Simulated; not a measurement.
# YIr2Si2, r2SCAN: a self-consistent calculation at fixed positions

Program: an electronic-structure code (development build), plane waves with its own PAW datasets. The cell is a known structure type with other elements put in, at an estimated volume. It was generated, and needn't be a real material.

## Input

Lengths are in Å, energies in eV and positions fractional. Keys for the starting density, mixing and convergence are left out.

```yaml
crystal:
  lattice:
    - [0.0, 4.08243, 0.0]
    - [4.08243, 0.0, 0.0]
    - [2.041215, 2.041215, -4.870215]
  atoms:
    - { symbol: "Y", position: [0.0, 0.0, 0.0] }
    - { symbol: Ir, position: [0.75, 0.25, 0.5] }
    - { symbol: Ir, position: [0.25, 0.75, 0.5] }
    - { symbol: Si, position: [0.375, 0.375, 0.25] }
    - { symbol: Si, position: [0.625, 0.625, 0.75] }
kpoints:
  mp_grid: { grid: [5, 5, 4], shift: [0.0, 0.0, 0.0] }
magnetization:
  spin_polarized: false
scf:
  occupations: { method: gaussian, width: 0.0379 }
  lower_state_search: "off"
hamiltonian:
  pseudopotentials: { kind: paw }
  xc: r2scan
basis:
  ecutwfc: 500
```

## Result

- Free energy: -29041.1333 eV per cell, -5808.2267 eV per atom (its zero depends on the PAW datasets)
- Energy extrapolated to zero smearing: -29041.1321 eV per cell
- Valence electrons: 53
- k-points at the start of the run: 33
- Spin: not polarised

Electrons near each atom are the smooth valence density's integral over a sphere (radii in Å: Y 1.40, Ir 1.40, Si 1.40). The spheres may overlap, only waves up to 11 Å⁻¹ are summed, and the values aren't ionic charges.

| Atom | Electrons |
|---|---|
| Y 1 | 8.86 |
| Ir 2 | 16.38 |
| Ir 3 | 16.38 |
| Si 4 | 4.15 |
| Si 5 | 4.15 |

Long-wave Fourier components of the smooth valence density, as its integral over the cell times exp(-iG·r), in electrons:

| h k l | d, Å | Re | Im |
|---|---|---|---|
| 0 0 1 | 4.870 | -19.5 | 0.00 |
| 0 1 0 | 3.765 | 4.03 | 0.00 |
| 0 1 1 | 3.765 | 4.03 | 0.00 |
| 1 0 0 | 3.765 | 4.03 | 0.00 |
| 1 0 1 | 3.765 | 4.03 | 0.00 |
| 1 1 1 | 2.887 | -12.4 | 0.00 |
| 1 -1 0 | 2.887 | -12.4 | 0.00 |
| 0 1 2 | 2.541 | 5.03 | 0.00 |
| 0 1 -1 | 2.541 | 5.03 | 0.00 |
| 1 0 2 | 2.541 | 5.03 | 0.00 |
| 1 0 -1 | 2.541 | 5.03 | 0.00 |
| 1 1 0 | 2.483 | 20.1 | 0.00 |
| 1 1 2 | 2.483 | 20.1 | 0.00 |
| 1 -1 1 | 2.483 | 20.1 | 0.00 |

This state isn't known to be the ground state.
